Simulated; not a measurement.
# Ag4KAs2, a composed functional: a self-consistent calculation at fixed positions

Program: an electronic-structure code (development build), plane waves with its own PAW datasets. The cell is a known structure type with other elements put in, then strained and with its atoms displaced. It was generated, and needn't be a real material.

## Input

Lengths are in Å, energies in eV and positions fractional. Keys for the starting density, mixing and convergence are left out.

```yaml
crystal:
  lattice:
    - [4.538665, -0.020635, 0.044339]
    - [-2.287203, 3.934215, -0.020814]
    - [-2.193479, 1.321173, 8.379405]
  atoms:
    - { symbol: Ag, position: [0.444341, 0.591976, 0.310448] }
    - { symbol: Ag, position: [0.614522, 0.4543, 0.702016] }
    - { symbol: Ag, position: [0.137099, 0.849012, 0.427904] }
    - { symbol: Ag, position: [0.867602, 0.199275, 0.564572] }
    - { symbol: K, position: [0.984402, 0.955765, 0.989401] }
    - { symbol: As, position: [0.208769, 0.785107, 0.757253] }
    - { symbol: As, position: [0.752774, 0.245325, 0.255487] }
kpoints:
  mp_grid: { grid: [3, 3, 1], shift: [0, 0, 0] }
magnetization:
  spin_polarized: false
scf:
  occupations: { method: fermi_dirac }
hamiltonian:
  pseudopotentials: { kind: paw }
  xc:
    exchange: pbe
    correlation: pbe
    exx: { coeff: 0.431, omega: 0.128 }
basis:
  ecutwfc: 420
```

## Result

The hybrid ran on the mesh above. Its free energy and density were then corrected to a 5×5×2 mesh, by adding the change that a PBE run showed between the two meshes.

- Free energy: -41640.8169 eV per cell, -5948.6881 eV per atom (its zero depends on the PAW datasets)
- Valence electrons: 115
- k-points at the start of the run: 5
- Spin: not polarised

Electrons near each atom are the smooth valence density's integral over a sphere (radii in Å: Ag 1.40, K 1.40, As 1.40). The spheres may overlap, only waves up to 11 Å⁻¹ are summed, and the values aren't ionic charges.

| Atom | Electrons |
|---|---|
| Ag 1 | 18.17 |
| Ag 2 | 18.26 |
| Ag 3 | 18.14 |
| Ag 4 | 18.17 |
| K 5 | 7.88 |
| As 6 | 14.12 |
| As 7 | 14.04 |

Long-wave Fourier components of the smooth valence density, as its integral over the cell times exp(-iG·r), in electrons:

| h k l | d, Å | Re | Im |
|---|---|---|---|
| 0 0 1 | 8.400 | -36.3 | 0.24 |
| 0 0 2 | 4.200 | -21.3 | 5.58 |
| 1 -1 -1 | 3.887 | -7.33 | -0.63 |
| 1 0 0 | 3.877 | 3.91 | 5.36 |
| 0 1 0 | 3.877 | -4.49 | 3.29 |
| 1 -1 0 | 3.782 | -9.92 | -7.96 |
| 0 1 1 | 3.747 | 1.84 | 1.54 |
| 1 0 -1 | 3.719 | -2.82 | -6.33 |
| 1 0 1 | 3.350 | -3.31 | 3.58 |
| 0 1 -1 | 3.329 | 3.24 | 3.93 |
| 1 -1 -2 | 3.318 | 1.55 | 2.12 |
| 1 -1 1 | 3.131 | 24.2 | -1.12 |
| 0 1 2 | 3.097 | 3.32 | 1.05 |
| 1 0 -2 | 3.065 | 7.54 | -1.51 |

This state isn't known to be the ground state.
